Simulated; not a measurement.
# Cu4CdYb, PBE: a self-consistent calculation at fixed positions

Program: an electronic-structure code (development build), plane waves with its own PAW datasets. The cell matches entry 7222719 of the Crystallography Open Database, at 1.025 times its volume per atom.

## Input

Lengths are in Å, energies in eV and positions fractional. Keys for the starting density, mixing and convergence are left out.

```yaml
crystal:
  lattice:
    - [0.0, 3.594522, 3.594522]
    - [3.594522, 0.0, 3.594522]
    - [3.594522, 3.594522, 0.0]
  atoms:
    - { symbol: Cu, position: [0.37413, 0.37413, 0.37413] }
    - { symbol: Cu, position: [0.87761, 0.37413, 0.37413] }
    - { symbol: Cu, position: [0.37413, 0.37413, 0.87761] }
    - { symbol: Cu, position: [0.37413, 0.87761, 0.37413] }
    - { symbol: Cd, position: [0.0, 0.0, 0.0] }
    - { symbol: Yb, position: [0.75, 0.75, 0.75] }
kpoints:
  mp_grid: { grid: [4, 4, 4], shift: [0.0, 0.0, 0.0] }
magnetization:
  spin_polarized: false
scf:
  occupations: { method: fermi_dirac }
  lower_state_search: "off"
hamiltonian:
  pseudopotentials: { kind: paw }
  xc: pbe
basis:
  ecutwfc: 420
```

## Result

- Free energy: -48551.1943 eV per cell, -8091.8657 eV per atom (its zero depends on the PAW datasets)
- Energy extrapolated to zero smearing: -48551.0661 eV per cell
- Valence electrons: 120
- k-points at the start of the run: 8
- Spin: not polarised

Electrons near each atom are the smooth valence density's integral over a sphere (radii in Å: Cu 1.40, Cd 1.40, Yb 1.40). The spheres may overlap, only waves up to 11 Å⁻¹ are summed, and the values aren't ionic charges.

| Atom | Electrons |
|---|---|
| Cu 1 | 18.68 |
| Cu 2 | 18.68 |
| Cu 3 | 18.68 |
| Cu 4 | 18.68 |
| Cd 5 | 18.80 |
| Yb 6 | 22.09 |

Long-wave Fourier components of the smooth valence density, as its integral over the cell times exp(-iG·r), in electrons:

| h k l | d, Å | Re | Im |
|---|---|---|---|
| 0 0 1 | 4.151 | -6.79 | -4.34 |
| 0 1 0 | 4.151 | -6.79 | -4.34 |
| 1 0 0 | 4.151 | -6.79 | -4.34 |
| 1 1 1 | 4.151 | -6.79 | 4.34 |
| 0 1 1 | 3.595 | -3.75 | 0.00 |
| 1 0 1 | 3.595 | -3.75 | 0.00 |
| 1 1 0 | 3.595 | -3.75 | 0.00 |
| 0 1 -1 | 2.542 | 26.5 | 0.00 |
| 1 0 -1 | 2.542 | 26.5 | 0.00 |
| 1 1 2 | 2.542 | 26.5 | 0.00 |
| 1 2 1 | 2.542 | 26.5 | 0.00 |
| 1 -1 0 | 2.542 | 26.5 | 0.00 |
| 2 1 1 | 2.542 | 26.5 | 0.00 |
| 0 1 2 | 2.168 | 27.2 | -29.8 |

This state isn't known to be the ground state.
